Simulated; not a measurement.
# Pd4Sb4Pb2, a composed functional: a self-consistent calculation at fixed positions

Program: an electronic-structure code (development build), plane waves with its own PAW datasets. The cell is a known structure type with other elements put in, at an estimated volume. It was generated, and needn't be a real material.

## Input

Lengths are in Å, energies in eV and positions fractional. Keys for the starting density, mixing and convergence are left out.

```yaml
crystal:
  lattice:
    - [7.757018, 0.0, 0.0]
    - [0.0, 7.757018, 0.0]
    - [0.0, 0.0, 3.589524]
  atoms:
    - { symbol: Pd, position: [0.3717, 0.8717, 0.0] }
    - { symbol: Pd, position: [0.1283, 0.3717, 0.0] }
    - { symbol: Pd, position: [0.6283, 0.1283, 0.0] }
    - { symbol: Pd, position: [0.8717, 0.6283, 0.0] }
    - { symbol: Sb, position: [0.1684, 0.6684, 0.5] }
    - { symbol: Sb, position: [0.3316, 0.1684, 0.5] }
    - { symbol: Sb, position: [0.8316, 0.3316, 0.5] }
    - { symbol: Sb, position: [0.6684, 0.8316, 0.5] }
    - { symbol: Pb, position: [0.0, 0.0, 0.0] }
    - { symbol: Pb, position: [0.5, 0.5, 0.0] }
kpoints:
  mp_grid: { grid: [3, 3, 5], shift: [0.5, 0.5, 0.5] }
magnetization:
  spin_polarized: false
scf:
  occupations: { method: fermi_dirac, width: 0.072 }
  lower_state_search: "off"
hamiltonian:
  pseudopotentials: { kind: paw }
  xc:
    exchange: { pbe: { weight: 1.0, kappa: 0.665, mu: 0.1372 } }
    correlation: lda
basis:
  ecutwfc: 420
```

## Result

- Free energy: -77424.4130 eV per cell, -7742.4413 eV per atom (its zero depends on the PAW datasets)
- Energy extrapolated to zero smearing: -77424.3706 eV per cell
- Valence electrons: 160
- k-points at the start of the run: 9
- Spin: not polarised

Electrons near each atom are the smooth valence density's integral over a sphere (radii in Å: Pd 1.40, Sb 1.40, Pb 1.40). The spheres may overlap, only waves up to 11 Å⁻¹ are summed, and the values aren't ionic charges.

| Atom | Electrons |
|---|---|
| Pd 1 | 17.30 |
| Pd 2 | 17.30 |
| Pd 3 | 17.30 |
| Pd 4 | 17.30 |
| Sb 5 | 13.07 |
| Sb 6 | 13.07 |
| Sb 7 | 13.07 |
| Sb 8 | 13.07 |
| Pb 9 | 12.04 |
| Pb 10 | 12.04 |

Long-wave Fourier components of the smooth valence density, as its integral over the cell times exp(-iG·r), in electrons:

| h k l | d, Å | Re | Im |
|---|---|---|---|
| 1 1 0 | 5.485 | -19.5 | 0.00 |
| 1 -1 0 | 5.485 | -19.5 | 0.00 |
| 0 2 0 | 3.878 | -5.68 | 0.00 |
| 2 0 0 | 3.878 | -5.68 | 0.00 |
| 0 0 1 | 3.590 | 30.0 | 0.00 |
| 1 2 0 | 3.469 | 7.89 | 0.00 |
| 1 -2 0 | 3.469 | -7.89 | 0.00 |
| 2 1 0 | 3.469 | -7.89 | 0.00 |
| 2 -1 0 | 3.469 | 7.89 | 0.00 |
| 1 1 1 | 3.003 | 1.10 | 0.00 |
| 1 1 -1 | 3.003 | 1.10 | 0.00 |
| 1 -1 1 | 3.003 | 1.10 | 0.00 |
| 1 -1 -1 | 3.003 | 1.10 | 0.00 |
| 2 2 0 | 2.743 | 22.3 | 0.00 |

This state isn't known to be the ground state.
